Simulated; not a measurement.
# Te3, a composed functional: a self-consistent calculation at fixed positions

Program: an electronic-structure code (development build), plane waves with its own PAW datasets. The cell matches entry 2310839 of the Crystallography Open Database, at 0.999 times its volume per atom.

## Input

Lengths are in Å, energies in eV and positions fractional. Keys for the starting density, mixing and convergence are left out.

```yaml
crystal:
  lattice:
    - [4.4560477, 0.0, 0.0]
    - [-2.22802385, 3.85905208, 0.0]
    - [0.0, 0.0, 5.92746721]
  atoms:
    - { symbol: Te, position: [0.2633, 0.0, 0.3333] }
    - { symbol: Te, position: [0.0, 0.2633, 0.66663] }
    - { symbol: Te, position: [0.7367, 0.7367, 0.99997] }
kpoints:
  mp_grid: { grid: [5, 5, 3], shift: [0.0, 0.0, 0.0] }
magnetization:
  spin_polarized: false
scf:
  occupations: { method: fermi_dirac, width: 0.0119 }
  lower_state_search: "off"
hamiltonian:
  pseudopotentials: { kind: paw }
  xc: { exchange: { rpw86: 0.65, slater: 0.35 }, correlation: pbe }
basis:
  ecutwfc: 420
```

## Result

- Free energy: -20817.6030 eV per cell, -6939.2010 eV per atom (its zero depends on the PAW datasets)
- Energy extrapolated to zero smearing: -20817.6030 eV per cell
- Valence electrons: 48
- k-points at the start of the run: 12
- Spin: not polarised

Electrons near each atom are the smooth valence density's integral over a sphere (radii in Å: Te 1.40). The spheres may overlap, only waves up to 11 Å⁻¹ are summed, and the values aren't ionic charges.

| Atom | Electrons |
|---|---|
| Te 1 | 14.00 |
| Te 2 | 14.00 |
| Te 3 | 14.00 |

Long-wave Fourier components of the smooth valence density, as its integral over the cell times exp(-iG·r), in electrons:

| h k l | d, Å | Re | Im |
|---|---|---|---|
| 0 1 0 | 3.859 | 9.31 | 0.00 |
| 1 0 0 | 3.859 | 9.31 | 0.00 |
| 1 -1 0 | 3.859 | 9.31 | 0.00 |
| 0 1 1 | 3.234 | 3.18 | 5.50 |
| 0 1 -1 | 3.234 | -13.9 | 24.2 |
| 1 0 1 | 3.234 | -14.0 | 24.2 |
| 1 0 -1 | 3.234 | 3.18 | 5.50 |
| 1 -1 1 | 3.234 | -6.35 | 0.00 |
| 1 -1 -1 | 3.234 | 27.9 | -0.01 |
| 0 1 2 | 2.350 | -10.3 | 17.8 |
| 0 1 -2 | 2.350 | 2.42 | 4.18 |
| 1 0 2 | 2.350 | 2.41 | 4.18 |
| 1 0 -2 | 2.350 | -10.3 | 17.9 |
| 1 -1 2 | 2.350 | 20.6 | 0.01 |

This state isn't known to be the ground state.
